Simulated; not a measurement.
# Sc3Ag3Sn3, a composed functional: a self-consistent calculation at fixed positions

Program: an electronic-structure code (development build), plane waves with its own PAW datasets. The cell is strained, with displaced atoms. It was generated, and needn't be a real material.

## Input

Lengths are in Å, energies in eV and positions fractional. Keys for the starting density, mixing and convergence are left out.

```yaml
crystal:
  lattice:
    - [3.32958, 5.938569, -0.015834]
    - [-3.718412, 6.163062, 0.052675]
    - [-0.041974, 0.013032, 4.363176]
  atoms:
    - { symbol: Sc, position: [0.559206, 0.421228, 0.548594] }
    - { symbol: Sc, position: [0.444132, 0.987488, 0.390002] }
    - { symbol: Sc, position: [0.989287, 0.581056, 0.52857] }
    - { symbol: Ag, position: [0.281224, 0.74426, 0.027317] }
    - { symbol: Ag, position: [0.730777, 0.023641, 0.967493] }
    - { symbol: Ag, position: [0.032256, 0.211349, 0.016322] }
    - { symbol: Sn, position: [0.638447, 0.676764, 0.043735] }
    - { symbol: Sn, position: [0.370154, 0.297993, 0.012096] }
    - { symbol: Sn, position: [0.995126, 0.984472, 0.505164] }
kpoints:
  mp_grid: { grid: [2, 2, 3], shift: [0, 0, 0] }
magnetization:
  spin_polarized: false
scf:
  occupations: { method: cold, width: 0.0112 }
hamiltonian:
  pseudopotentials: { kind: paw }
  xc: { exchange: pbe, correlation: pbe, exx: { coeff: 0.106 } }
basis:
  ecutwfc: 420
```

## Result

The hybrid ran on the mesh above. Its free energy and density were then corrected to a 3×3×4 mesh, by adding the change that a PBE run showed between the two meshes.

- Free energy: -47259.9186 eV per cell, -5251.1021 eV per atom (its zero depends on the PAW datasets)
- Valence electrons: 132
- k-points at the start of the run: 8
- Spin: not polarised

Electrons near each atom are the smooth valence density's integral over a sphere (radii in Å: Sc 1.40, Ag 1.40, Sn 1.40). The spheres may overlap, only waves up to 11 Å⁻¹ are summed, and the values aren't ionic charges.

| Atom | Electrons |
|---|---|
| Sc 1 | 9.47 |
| Sc 2 | 9.71 |
| Sc 3 | 9.35 |
| Ag 4 | 18.44 |
| Ag 5 | 18.48 |
| Ag 6 | 18.18 |
| Sn 7 | 12.79 |
| Sn 8 | 12.78 |
| Sn 9 | 12.45 |

Long-wave Fourier components of the smooth valence density, as the integral over the cell of the density times exp(-iG·r), in electrons:

| h k l | d, Å | Re | Im |
|---|---|---|---|
| 0 1 0 | 6.256 | 16.4 | -0.74 |
| 1 1 0 | 6.042 | 11.5 | -0.52 |
| 1 0 0 | 5.918 | -0.81 | -1.63 |
| 0 0 1 | 4.362 | 34.0 | -5.76 |
| 0 1 1 | 3.612 | 10.9 | -7.73 |
| 1 2 0 | 3.596 | 10.4 | 15.0 |
| 0 1 -1 | 3.546 | 3.25 | -0.71 |
| 1 1 1 | 3.545 | -7.43 | -0.80 |
| 1 0 -1 | 3.534 | -1.16 | -8.72 |
| 1 1 -1 | 3.528 | 10.9 | -9.85 |
| 1 -1 0 | 3.518 | 7.20 | 15.7 |
| 1 0 1 | 3.489 | -14.0 | 0.73 |
| 2 1 0 | 3.403 | -2.39 | -16.7 |
| 0 2 0 | 3.128 | -2.63 | -10.2 |

This state isn't known to be the ground state.
